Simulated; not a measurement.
# Sc2Ge2Au2, r2SCAN: a self-consistent calculation at fixed positions

Program: an electronic-structure code (development build), plane waves with its own PAW datasets. The cell is a known structure type with other elements put in, at an estimated volume, with no exact symmetry. It was generated, and needn't be a real material.

## Input

Lengths are in Å, energies in eV and positions fractional. Keys for the starting density, mixing and convergence are left out.

```yaml
crystal:
  lattice:
    - [2.20282167, 3.79256749, 0.00312045]
    - [-2.20413324, 3.79332493, 0.01920609]
    - [-0.02555961, 0.02048277, 6.95025082]
  atoms:
    - { symbol: Sc, position: [0.992707, 0.972997, 0.992797] }
    - { symbol: Sc, position: [0.004989, 0.981169, 0.479878] }
    - { symbol: Ge, position: [0.354961, 0.326712, 0.303344] }
    - { symbol: Ge, position: [0.718778, 0.644535, 0.824103] }
    - { symbol: Au, position: [0.318788, 0.309395, 0.726203] }
    - { symbol: Au, position: [0.662717, 0.693485, 0.239606] }
kpoints:
  mp_grid: { grid: [5, 5, 3], shift: [0.5, 0.5, 0.0] }
magnetization:
  spin_polarized: false
scf:
  occupations: { method: gaussian, width: 0.0233 }
  lower_state_search: "off"
hamiltonian:
  pseudopotentials: { kind: paw }
  xc: r2scan
basis:
  ecutwfc: 500
```

## Result

- Free energy: -39217.9453 eV per cell, -6536.3242 eV per atom (its zero depends on the PAW datasets)
- Energy extrapolated to zero smearing: -39217.9451 eV per cell
- Valence electrons: 88
- k-points at the start of the run: 38
- Spin: not polarised

Electrons near each atom are the smooth valence density's integral over a sphere (radii in Å: Sc 1.40, Ge 1.40, Au 1.40). The spheres may overlap, only waves up to 11 Å⁻¹ are summed, and the values aren't ionic charges.

| Atom | Electrons |
|---|---|
| Sc 1 | 9.47 |
| Sc 2 | 9.39 |
| Ge 3 | 13.21 |
| Ge 4 | 13.23 |
| Au 5 | 18.01 |
| Au 6 | 18.08 |

Long-wave Fourier components of the smooth valence density, as the integral over the cell of the density times exp(-iG·r), in electrons:

| h k l | d, Å | Re | Im |
|---|---|---|---|
| 0 0 1 | 6.950 | 0.17 | -1.55 |
| 0 1 0 | 3.811 | -6.97 | 1.20 |
| 1 0 0 | 3.810 | -7.03 | 1.45 |
| 1 1 0 | 3.793 | -15.3 | 3.04 |
| 0 0 2 | 3.475 | -26.2 | 11.8 |
| 0 1 1 | 3.355 | 7.19 | 7.71 |
| 1 0 -1 | 3.346 | -4.08 | 5.27 |
| 1 1 1 | 3.338 | -4.26 | -11.1 |
| 1 0 1 | 3.336 | 7.28 | 15.2 |
| 0 1 -1 | 3.329 | -8.81 | 11.4 |
| 1 1 -1 | 3.321 | 2.42 | -4.34 |
| 0 1 2 | 2.580 | 21.4 | -0.41 |
| 1 0 -2 | 2.572 | 29.2 | 1.61 |
| 1 1 2 | 2.570 | 30.7 | -1.97 |

This state isn't known to be the ground state.
